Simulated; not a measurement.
# NiMn3N, LDA +U: a self-consistent calculation at fixed positions

Program: an electronic-structure code (development build), plane waves with its own PAW datasets. The cell is a known structure type with other elements put in, at an estimated volume. It was generated, and needn't be a real material.

## Input

Lengths are in Å, energies in eV and positions fractional. Keys for the starting density, mixing and convergence are left out.

```yaml
crystal:
  lattice:
    - [3.728692, 0.0, 0.0]
    - [0.0, 3.728692, 0.0]
    - [0.0, 0.0, 3.728692]
  atoms:
    - { symbol: Ni, position: [0.0, 0.0, 0.0], spin: 2.0 }
    - { symbol: Mn, position: [0.0, 0.5, 0.5], spin: 4.5 }
    - { symbol: Mn, position: [0.5, 0.0, 0.5], spin: 4.5 }
    - { symbol: Mn, position: [0.5, 0.5, 0.0], spin: 4.5 }
    - { symbol: "N", position: [0.5, 0.5, 0.5] }
kpoints:
  mp_grid: { grid: [5, 5, 5], shift: [0.0, 0.0, 0.0] }
magnetization:
  spin_polarized: true
scf:
  occupations: { method: tetrahedron }
hamiltonian:
  pseudopotentials: { kind: paw }
  xc: lda
  hubbard:
    projectors: all-electron-ortho-atomic
    sites:
      - { species: Mn, l: d, u_eff: 6.18 }
      - { species: Ni, l: d, u_eff: 3.05 }
      - { species: "N", l: p, u_eff: 0.0 }
    v: [{ species: [Mn, "N"], l: [d, p], v: 1.13, r_cut: 2.237 }]
basis:
  ecutwfc: 420
```

## Result

- Free energy: -17660.2157 eV per cell, -3532.0431 eV per atom (its zero depends on the PAW datasets)
- Valence electrons: 68
- k-points at the start of the run: 63 (the crystal's symmetry wasn't imposed)
- Spin: collinear
- Total spin moment of the cell: about 4.0 μB

Electrons near each atom are the smooth valence density's integral over a sphere (radii in Å: Ni 1.38, Mn 1.40, N 1.02). The spheres may overlap, only waves up to 11 Å⁻¹ are summed, and the values aren't ionic charges. The spin moments are the program's own, from other spheres that don't overlap.

| Atom | Electrons | Spin moment, μB |
|---|---|---|
| Ni 1 | 18.00 | 0.10 |
| Mn 2 | 15.33 | -3.25 |
| Mn 3 | 15.31 | 3.30 |
| Mn 4 | 15.31 | 3.30 |
| N 5 | 5.53 | -0.03 |

Long-wave Fourier components of the smooth valence density, as its integral over the cell times exp(-iG·r), in electrons:

| h k l | d, Å | Re | Im |
|---|---|---|---|
| 0 0 1 | 3.729 | -0.48 | 0.00 |
| 0 1 0 | 3.729 | -0.48 | 0.00 |
| 1 0 0 | 3.729 | -0.44 | 0.00 |
| 0 1 1 | 2.637 | 6.34 | 0.00 |
| 0 1 -1 | 2.637 | 6.34 | 0.00 |
| 1 0 1 | 2.637 | 6.34 | 0.00 |
| 1 0 -1 | 2.637 | 6.34 | 0.00 |
| 1 1 0 | 2.637 | 6.34 | 0.00 |
| 1 -1 0 | 2.637 | 6.34 | 0.00 |
| 1 1 1 | 2.153 | 32.9 | 0.00 |
| 1 1 -1 | 2.153 | 32.9 | 0.00 |
| 1 -1 1 | 2.153 | 32.9 | 0.00 |
| 1 -1 -1 | 2.153 | 32.9 | 0.00 |
| 0 0 2 | 1.864 | 32.7 | 0.00 |

This state isn't known to be the ground state.
